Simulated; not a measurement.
# AgB2, PBE: a self-consistent calculation at fixed positions

Program: an electronic-structure code (development build), plane waves with its own PAW datasets. The cell is a known structure type with other elements put in, then strained and with its atoms displaced. It was generated, and needn't be a real material.

## Input

Lengths are in Å, energies in eV and positions fractional. Keys for the starting density, mixing and convergence are left out.

```yaml
crystal:
  lattice:
    - [1.477266, 2.710099, 0.033036]
    - [-1.641099, 2.804688, 0.005512]
    - [0.031384, 0.025377, 3.548609]
  atoms:
    - { symbol: Ag, position: [0.030062, 0.99665, 0.883105] }
    - { symbol: B, position: [0.28976, 0.329497, 0.476869] }
    - { symbol: B, position: [0.702548, 0.553257, 0.497817] }
kpoints:
  mp_grid: { grid: [7, 6, 5], shift: [0.5, 0.0, 0.5] }
magnetization:
  spin_polarized: false
scf:
  occupations: { method: methfessel_paxton, width: 0.0512 }
  lower_state_search: "off"
hamiltonian:
  pseudopotentials: { kind: paw }
  xc: pbe
basis:
  ecutwfc: 420
```

## Result

- Free energy: -7899.5669 eV per cell, -2633.1890 eV per atom (its zero depends on the PAW datasets)
- Energy extrapolated to zero smearing: -7899.5668 eV per cell
- Valence electrons: 25
- k-points at the start of the run: 106
- Spin: not polarised

Electrons near each atom are the smooth valence density's integral over a sphere (radii in Å: Ag 1.40, B 1.15). The spheres may overlap, only waves up to 11 Å⁻¹ are summed, and the values aren't ionic charges.

| Atom | Electrons |
|---|---|
| Ag 1 | 18.43 |
| B 2 | 3.24 |
| B 3 | 3.33 |

Long-wave Fourier components of the smooth valence density, as its integral over the cell times exp(-iG·r), in electrons:

| h k l | d, Å | Re | Im |
|---|---|---|---|
| 0 0 1 | 3.548 | 6.86 | 9.09 |
| 0 1 0 | 2.783 | 10.0 | -0.47 |
| 1 1 0 | 2.753 | 10.7 | -2.38 |
| 1 0 0 | 2.643 | 10.7 | -2.14 |
| 0 1 -1 | 2.199 | 8.30 | -5.87 |
| 1 1 1 | 2.191 | 8.49 | 5.33 |
| 0 1 1 | 2.180 | 7.79 | 6.89 |
| 1 1 -1 | 2.160 | 6.12 | -7.14 |
| 1 0 1 | 2.143 | 7.99 | 4.76 |
| 1 0 -1 | 2.097 | 5.63 | -7.14 |
| 0 0 2 | 1.774 | 1.41 | 7.03 |
| 1 2 0 | 1.625 | 6.06 | -0.71 |
| 1 -1 0 | 1.557 | 5.38 | -1.17 |
| 2 1 0 | 1.541 | 4.85 | -1.93 |

This state isn't known to be the ground state.
